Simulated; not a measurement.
# Sc3Ag3In3, a composed functional: a self-consistent calculation at fixed positions

Program: an electronic-structure code (development build), plane waves with its own PAW datasets. The cell is a known structure type with other elements put in, at an estimated volume, with no exact symmetry. It was generated, and needn't be a real material.

## Input

Lengths are in Å, energies in eV and positions fractional. Keys for the starting density, mixing and convergence are left out.

```yaml
crystal:
  lattice:
    - [3.45056792, 6.08431845, 0.06919176]
    - [-3.54084928, 6.13644241, -0.08135028]
    - [0.09223365, -0.00430126, 4.34475589]
  atoms:
    - { symbol: Sc, position: [0.536844, 0.44256, 0.479393] }
    - { symbol: Sc, position: [0.425495, 0.990666, 0.48027] }
    - { symbol: Sc, position: [0.991964, 0.592576, 0.461577] }
    - { symbol: Ag, position: [0.283519, 0.746238, 0.98832] }
    - { symbol: Ag, position: [0.743895, 0.01429, 0.044184] }
    - { symbol: Ag, position: [0.999914, 0.244606, 0.965164] }
    - { symbol: In, position: [0.648857, 0.691664, 0.970486] }
    - { symbol: In, position: [0.311154, 0.361628, 0.968215] }
    - { symbol: In, position: [0.982038, 0.947935, 0.528479] }
kpoints:
  mp_grid: { grid: [3, 3, 4], shift: [0.5, 0.5, 0.0] }
magnetization:
  spin_polarized: false
scf:
  occupations: { method: fermi_dirac }
  lower_state_search: "off"
hamiltonian:
  pseudopotentials: { kind: paw }
  xc: { exchange: { rpw86: 0.79, rpbe: 0.21 }, correlation: pbesol }
basis:
  ecutwfc: 420
```

## Result

- Free energy: -46321.6114 eV per cell, -5146.8457 eV per atom (its zero depends on the PAW datasets)
- Energy extrapolated to zero smearing: -46321.5034 eV per cell
- Valence electrons: 129
- k-points at the start of the run: 19
- Spin: not polarised

Electrons near each atom are the smooth valence density's integral over a sphere (radii in Å: Sc 1.40, Ag 1.40, In 1.40). The spheres may overlap, only waves up to 11 Å⁻¹ are summed, and the values aren't ionic charges.

| Atom | Electrons |
|---|---|
| Sc 1 | 9.47 |
| Sc 2 | 9.46 |
| Sc 3 | 9.62 |
| Ag 4 | 18.38 |
| Ag 5 | 18.27 |
| Ag 6 | 18.11 |
| In 7 | 11.87 |
| In 8 | 11.79 |
| In 9 | 11.77 |

Long-wave Fourier components of the smooth valence density, as its integral over the cell times exp(-iG·r), in electrons:

| h k l | d, Å | Re | Im |
|---|---|---|---|
| 1 1 0 | 6.110 | 10.2 | 3.30 |
| 0 1 0 | 6.104 | 9.25 | 6.36 |
| 1 0 0 | 6.027 | 5.01 | -1.34 |
| 0 0 1 | 4.342 | 30.9 | 1.73 |
| 0 1 -1 | 3.603 | 0.72 | -1.46 |
| 1 0 1 | 3.585 | 4.79 | 1.98 |
| 1 1 -1 | 3.542 | -2.98 | -9.03 |
| 1 2 0 | 3.542 | 4.34 | 15.4 |
| 1 1 1 | 3.537 | 10.7 | -5.04 |
| 2 1 0 | 3.496 | -3.90 | -10.8 |
| 1 -1 0 | 3.493 | 3.65 | 23.3 |
| 0 1 1 | 3.476 | 4.10 | -6.49 |
| 1 0 -1 | 3.464 | -4.91 | -3.78 |
| 2 2 0 | 3.055 | -3.96 | 3.93 |

This state isn't known to be the ground state.
